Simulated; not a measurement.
# YbP2Ni2, PBE: a self-consistent calculation at fixed positions

Program: an electronic-structure code (development build), plane waves with its own PAW datasets. The cell matches entry 1538727 of the Crystallography Open Database, at 1.027 times its volume per atom.

## Input

Lengths are in Å, energies in eV and positions fractional. Keys for the starting density, mixing and convergence are left out.

```yaml
crystal:
  lattice:
    - [0.0, 3.867307, 0.0]
    - [3.867307, 0.0, 0.0]
    - [1.933654, 1.933654, -4.703863]
  atoms:
    - { symbol: Yb, position: [0.0, 0.0, 0.0] }
    - { symbol: P, position: [0.375, 0.375, 0.25] }
    - { symbol: P, position: [0.625, 0.625, 0.75] }
    - { symbol: Ni, position: [0.75, 0.25, 0.5] }
    - { symbol: Ni, position: [0.25, 0.75, 0.5] }
kpoints:
  mp_grid: { grid: [5, 5, 4], shift: [0.5, 0.5, 0.5] }
magnetization:
  spin_polarized: false
scf:
  occupations: { method: fermi_dirac }
  lower_state_search: "off"
hamiltonian:
  pseudopotentials: { kind: paw }
  xc: pbe
basis:
  ecutwfc: 420
```

## Result

- Free energy: -26990.6194 eV per cell, -5398.1239 eV per atom (its zero depends on the PAW datasets)
- Energy extrapolated to zero smearing: -26990.5534 eV per cell
- Valence electrons: 70
- k-points at the start of the run: 30
- Spin: not polarised

Electrons near each atom are the smooth valence density's integral over a sphere (radii in Å: Yb 1.40, P 1.39, Ni 1.38). The spheres may overlap, only waves up to 11 Å⁻¹ are summed, and the values aren't ionic charges.

| Atom | Electrons |
|---|---|
| Yb 1 | 22.17 |
| P 2 | 5.01 |
| P 3 | 5.01 |
| Ni 4 | 18.20 |
| Ni 5 | 18.20 |

Long-wave Fourier components of the smooth valence density, as its integral over the cell times exp(-iG·r), in electrons:

| h k l | d, Å | Re | Im |
|---|---|---|---|
| 0 0 1 | 4.704 | -11.7 | 0.00 |
| 0 1 0 | 3.577 | 14.6 | 0.00 |
| 1 0 0 | 3.577 | 14.6 | 0.00 |
| 0 1 1 | 3.577 | 14.6 | 0.00 |
| 1 0 1 | 3.577 | 14.6 | 0.00 |
| 1 1 1 | 2.735 | -7.75 | 0.00 |
| 1 -1 0 | 2.735 | -7.75 | 0.00 |
| 0 1 -1 | 2.436 | 15.6 | 0.00 |
| 1 0 -1 | 2.436 | 15.6 | 0.00 |
| 0 1 2 | 2.436 | 15.6 | 0.00 |
| 1 0 2 | 2.436 | 15.6 | 0.00 |
| 1 1 0 | 2.364 | 37.6 | 0.00 |
| 1 1 2 | 2.364 | 37.6 | 0.00 |
| 1 -1 1 | 2.364 | 37.6 | 0.00 |

This state isn't known to be the ground state.
